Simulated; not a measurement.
# O8S2Ge2, a composed functional: a self-consistent calculation at fixed positions

Program: an electronic-structure code (development build), plane waves with its own PAW datasets. The cell is a known structure type with other elements put in, at an estimated volume. It was generated, and needn't be a real material.

## Input

Lengths are in Å, energies in eV and positions fractional. Keys for the starting density, mixing and convergence are left out.

```yaml
crystal:
  lattice:
    - [4.820493, 0.0, 0.0]
    - [0.0, 5.763464, 0.0]
    - [-0.128001, 0.0, 5.145136]
  atoms:
    - { symbol: O, position: [0.23977, 0.11908, 0.59863] }
    - { symbol: O, position: [0.76023, 0.11908, 0.90137] }
    - { symbol: O, position: [0.76023, 0.88092, 0.40137] }
    - { symbol: O, position: [0.23977, 0.88092, 0.09863] }
    - { symbol: O, position: [0.28482, 0.39701, 0.06319] }
    - { symbol: O, position: [0.71518, 0.39701, 0.43681] }
    - { symbol: O, position: [0.71518, 0.60299, 0.93681] }
    - { symbol: O, position: [0.28482, 0.60299, 0.56319] }
    - { symbol: S, position: [0.5, 0.67397, 0.25] }
    - { symbol: S, position: [0.5, 0.32603, 0.75] }
    - { symbol: Ge, position: [0.0, 0.17845, 0.25] }
    - { symbol: Ge, position: [0.0, 0.82155, 0.75] }
kpoints:
  mp_grid: { grid: [4, 3, 4], shift: [0.5, 0.5, 0.0] }
magnetization:
  spin_polarized: false
scf:
  occupations: { method: gaussian, width: 0.0172 }
  lower_state_search: "off"
hamiltonian:
  pseudopotentials: { kind: paw }
  xc: { exchange: b88, correlation: none }
basis:
  ecutwfc: 420
```

## Result

- Free energy: -14775.4397 eV per cell, -1231.2866 eV per atom (its zero depends on the PAW datasets)
- Energy extrapolated to zero smearing: -14775.4391 eV per cell
- Valence electrons: 88
- k-points at the start of the run: 16
- Spin: not polarised

Electrons near each atom are the smooth valence density's integral over a sphere (radii in Å: O 0.95, S 1.32, Ge 1.40). The spheres may overlap, only waves up to 11 Å⁻¹ are summed, and the values aren't ionic charges.

| Atom | Electrons |
|---|---|
| O 1 | 5.58 |
| O 2 | 5.58 |
| O 3 | 5.58 |
| O 4 | 5.58 |
| O 5 | 5.55 |
| O 6 | 5.55 |
| O 7 | 5.55 |
| O 8 | 5.55 |
| S 9 | 5.39 |
| S 10 | 5.39 |
| Ge 11 | 12.68 |
| Ge 12 | 12.68 |

Long-wave Fourier components of the smooth valence density, as its integral over the cell times exp(-iG·r), in electrons:

| h k l | d, Å | Re | Im |
|---|---|---|---|
| 0 1 0 | 5.763 | 4.99 | 0.00 |
| 1 0 0 | 4.819 | 11.8 | 0.00 |
| 0 1 1 | 3.838 | -10.2 | 0.00 |
| 0 1 -1 | 3.838 | 10.2 | 0.00 |
| 1 1 0 | 3.697 | 16.1 | 0.00 |
| 1 -1 0 | 3.697 | 16.1 | 0.00 |
| 1 1 -1 | 3.030 | 19.9 | 0.00 |
| 1 -1 -1 | 3.030 | -19.9 | 0.00 |
| 1 1 1 | 2.975 | -19.2 | 0.00 |
| 1 -1 1 | 2.975 | 19.2 | 0.00 |
| 0 2 0 | 2.882 | -7.96 | 0.00 |
| 0 0 2 | 2.573 | -4.53 | 0.00 |
| 0 2 1 | 2.514 | -1.43 | 0.00 |
| 0 2 -1 | 2.514 | 1.43 | 0.00 |

This state isn't known to be the ground state.
